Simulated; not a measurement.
# Ca2Au4O7, PBE: a self-consistent calculation at fixed positions

Program: an electronic-structure code (development build), plane waves with its own PAW datasets. The cell is a crystal's, with a point defect. It was generated, and needn't be a real material.

## Input

Lengths are in Å, energies in eV and positions fractional. Keys for the starting density, mixing and convergence are left out.

```yaml
crystal:
  lattice:
    - [-0.083676, 5.864732, 0.03259]
    - [6.163296, -0.083676, 0.033628]
    - [3.011604, 2.863193, -4.809172]
  atoms:
    - { symbol: Ca, position: [0.3883, 0.129943, 0.766361] }
    - { symbol: Ca, position: [0.616726, 0.883243, 0.253728] }
    - { symbol: Au, position: [0.47299, 0.472399, 0.018021] }
    - { symbol: Au, position: [0.004623, 0.547702, 0.48078] }
    - { symbol: Au, position: [0.985321, 0.472804, 0.019541] }
    - { symbol: Au, position: [0.994648, 0.014569, 0.51171] }
    - { symbol: O, position: [0.413361, 0.488714, 0.329748] }
    - { symbol: O, position: [0.960283, 0.282799, 0.844784] }
    - { symbol: O, position: [0.784343, 0.199724, 0.340529] }
    - { symbol: O, position: [0.671044, 0.889922, 0.865387] }
    - { symbol: O, position: [0.004609, 0.702582, 0.178465] }
    - { symbol: O, position: [0.233211, 0.823689, 0.626821] }
    - { symbol: O, position: [0.327137, 0.115856, 0.117111] }
kpoints:
  mp_grid: { grid: [4, 4, 4], shift: [0.0, 0.0, 0.5] }
magnetization:
  spin_polarized: false
scf:
  occupations: { method: cold, width: 0.2379 }
  lower_state_search: "off"
hamiltonian:
  pseudopotentials: { kind: paw }
  xc: pbe
basis:
  ecutwfc: 420
```

## Result

- Free energy: -60194.1482 eV per cell, -4630.3191 eV per atom (its zero depends on the PAW datasets)
- Energy extrapolated to zero smearing: -60194.1575 eV per cell
- Valence electrons: 138
- k-points at the start of the run: 32
- Spin: not polarised

Electrons near each atom are the smooth valence density's integral over a sphere (radii in Å: Ca 1.40, Au 1.40, O 0.95). The spheres may overlap, only waves up to 11 Å⁻¹ are summed, and the values aren't ionic charges.

| Atom | Electrons |
|---|---|
| Ca 1 | 8.63 |
| Ca 2 | 8.56 |
| Au 3 | 18.07 |
| Au 4 | 18.59 |
| Au 5 | 18.62 |
| Au 6 | 18.17 |
| O 7 | 5.63 |
| O 8 | 5.68 |
| O 9 | 5.89 |
| O 10 | 5.62 |
| O 11 | 5.89 |
| O 12 | 5.63 |
| O 13 | 5.67 |

Long-wave Fourier components of the smooth valence density, as its integral over the cell times exp(-iG·r), in electrons:

| h k l | d, Å | Re | Im |
|---|---|---|---|
| 0 1 0 | 5.226 | -15.1 | -3.61 |
| 0 1 1 | 5.171 | -19.8 | 1.34 |
| 1 0 0 | 5.041 | 22.4 | -2.72 |
| 1 0 1 | 4.990 | -20.8 | 2.45 |
| 0 0 1 | 4.842 | 4.26 | -9.70 |
| 1 -1 0 | 4.308 | -6.64 | 0.95 |
| 1 1 1 | 4.189 | -6.61 | -4.37 |
| 1 -1 -1 | 3.219 | -0.99 | 2.33 |
| 1 -1 1 | 3.218 | 5.63 | 0.78 |
| 1 1 0 | 3.193 | -8.48 | 6.27 |
| 1 1 2 | 3.143 | 8.02 | -0.89 |
| 0 2 1 | 3.081 | -2.91 | 7.65 |
| 2 0 1 | 2.931 | 2.22 | 0.19 |
| 0 1 -1 | 2.873 | -22.9 | -16.8 |

This state isn't known to be the ground state.
